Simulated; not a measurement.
# Bi2S3Hg, r2SCAN: a self-consistent calculation at fixed positions

Program: an electronic-structure code (development build), plane waves with its own PAW datasets. The cell is a crystal's, with a point defect. It was generated, and needn't be a real material.

## Input

Lengths are in Å, energies in eV and positions fractional. Keys for the starting density, mixing and convergence are left out.

```yaml
crystal:
  lattice:
    - [4.168652, -0.031875, 0.013163]
    - [-2.11193, 3.739264, 0.019177]
    - [-2.062965, 1.326107, 10.162146]
  atoms:
    - { symbol: Bi, position: [0.402284, 0.564997, 0.203874] }
    - { symbol: Bi, position: [0.612323, 0.411587, 0.791796] }
    - { symbol: S, position: [0.159843, 0.781004, 0.625244] }
    - { symbol: S, position: [0.761369, 0.191076, 0.384202] }
    - { symbol: S, position: [0.017065, 0.058817, 0.984386] }
    - { symbol: Hg, position: [0.565397, 0.452315, 0.470825] }
kpoints:
  mp_grid: { grid: [5, 5, 2], shift: [0.5, 0.0, 0.5] }
magnetization:
  spin_polarized: false
scf:
  occupations: { method: fermi_dirac }
  lower_state_search: "off"
hamiltonian:
  pseudopotentials: { kind: paw }
  xc: r2scan
basis:
  ecutwfc: 500
```

## Result

- Free energy: -41365.1130 eV per cell, -6894.1855 eV per atom (its zero depends on the PAW datasets)
- Energy extrapolated to zero smearing: -41365.0674 eV per cell
- Valence electrons: 68
- k-points at the start of the run: 25
- Spin: not polarised

Electrons near each atom are the smooth valence density's integral over a sphere (radii in Å: Bi 1.40, S 1.32, Hg 1.40). The spheres may overlap, only waves up to 11 Å⁻¹ are summed, and the values aren't ionic charges.

| Atom | Electrons |
|---|---|
| Bi 1 | 12.62 |
| Bi 2 | 12.55 |
| S 3 | 5.24 |
| S 4 | 5.59 |
| S 5 | 5.08 |
| Hg 6 | 18.95 |

Long-wave Fourier components of the smooth valence density, as its integral over the cell times exp(-iG·r), in electrons:

| h k l | d, Å | Re | Im |
|---|---|---|---|
| 0 0 1 | 10.159 | -13.6 | -2.58 |
| 0 0 2 | 5.080 | 0.95 | 6.28 |
| 0 1 0 | 3.689 | -25.2 | -6.55 |
| 1 -1 -1 | 3.635 | -18.2 | 13.9 |
| 0 1 1 | 3.628 | 13.8 | 5.68 |
| 1 0 0 | 3.594 | -22.1 | 6.46 |
| 1 -1 0 | 3.558 | 16.1 | -10.0 |
| 1 0 -1 | 3.507 | 15.9 | -10.5 |
| 0 0 3 | 3.386 | -17.4 | -7.07 |
| 0 1 -1 | 3.327 | 7.10 | -0.25 |
| 1 -1 -2 | 3.301 | -1.68 | -8.84 |
| 1 0 1 | 3.281 | 4.79 | -1.96 |
| 0 1 2 | 3.197 | 14.7 | -6.82 |
| 1 -1 1 | 3.137 | 13.1 | 6.50 |

This state isn't known to be the ground state.
